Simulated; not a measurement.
# Mn2Br6Cs2, a composed functional: a self-consistent calculation at fixed positions

Program: an electronic-structure code (development build), plane waves with its own PAW datasets. The cell matches entry 1532232 of the Crystallography Open Database, at 0.979 times its volume per atom.

## Input

Lengths are in Å, energies in eV and positions fractional. Keys for the starting density, mixing and convergence are left out.

```yaml
crystal:
  lattice:
    - [3.781948, 6.550525, 0.0]
    - [-3.781948, 6.550525, 0.0]
    - [0.0, 0.0, 6.472702]
  atoms:
    - { symbol: Mn, position: [0.0, 0.0, 0.0] }
    - { symbol: Mn, position: [0.0, 0.0, 0.5] }
    - { symbol: Br, position: [0.153, 0.153, 0.25] }
    - { symbol: Br, position: [0.847, 0.306, 0.75] }
    - { symbol: Br, position: [0.694, 0.153, 0.25] }
    - { symbol: Br, position: [0.847, 0.847, 0.75] }
    - { symbol: Br, position: [0.153, 0.694, 0.25] }
    - { symbol: Br, position: [0.306, 0.847, 0.75] }
    - { symbol: Cs, position: [0.3333, 0.3334, 0.75] }
    - { symbol: Cs, position: [0.6666, 0.6667, 0.25] }
kpoints:
  mp_grid: { grid: [2, 2, 2], shift: [0, 0, 0] }
magnetization:
  spin_polarized: false
scf:
  occupations: { method: cold, width: 0.0109 }
hamiltonian:
  pseudopotentials: { kind: paw }
  xc: { preset: r2scan0, exx: 0.063 }
basis:
  ecutwfc: 500
```

## Result

The hybrid ran on the mesh above. Its free energy and density were then corrected to a 3×3×3 mesh, by adding the change that an r2SCAN run showed between the two meshes.

- Free energy: -35944.4432 eV per cell, -3594.4443 eV per atom (its zero depends on the PAW datasets)
- Valence electrons: 90
- k-points at the start of the run: 6
- Spin: not polarised

Electrons near each atom are the smooth valence density's integral over a sphere (radii in Å: Mn 1.40, Br 1.40, Cs 1.40). The spheres may overlap, only waves up to 11 Å⁻¹ are summed, and the values aren't ionic charges.

| Atom | Electrons |
|---|---|
| Mn 1 | 14.21 |
| Mn 2 | 14.21 |
| Br 3 | 6.14 |
| Br 4 | 6.14 |
| Br 5 | 6.14 |
| Br 6 | 6.14 |
| Br 7 | 6.14 |
| Br 8 | 6.14 |
| Cs 9 | 6.67 |
| Cs 10 | 6.67 |

Long-wave Fourier components of the smooth valence density, as its integral over the cell times exp(-iG·r), in electrons:

| h k l | d, Å | Re | Im |
|---|---|---|---|
| 0 1 0 | 6.551 | 29.8 | 0.00 |
| 1 0 0 | 6.551 | 29.8 | 0.00 |
| 1 1 0 | 6.551 | 29.8 | 0.00 |
| 0 1 1 | 4.604 | 2.49 | 0.00 |
| 0 1 -1 | 4.604 | -2.49 | 0.00 |
| 1 0 1 | 4.604 | 2.49 | 0.00 |
| 1 0 -1 | 4.604 | -2.49 | 0.00 |
| 1 1 1 | 4.604 | -2.49 | 0.00 |
| 1 1 -1 | 4.604 | 2.49 | 0.00 |
| 1 -1 0 | 3.782 | 24.2 | 0.01 |
| 1 2 0 | 3.782 | 24.2 | 0.00 |
| 2 1 0 | 3.782 | 24.2 | 0.00 |
| 0 2 0 | 3.275 | 8.51 | 0.00 |
| 2 0 0 | 3.275 | 8.51 | 0.00 |

This state isn't known to be the ground state.
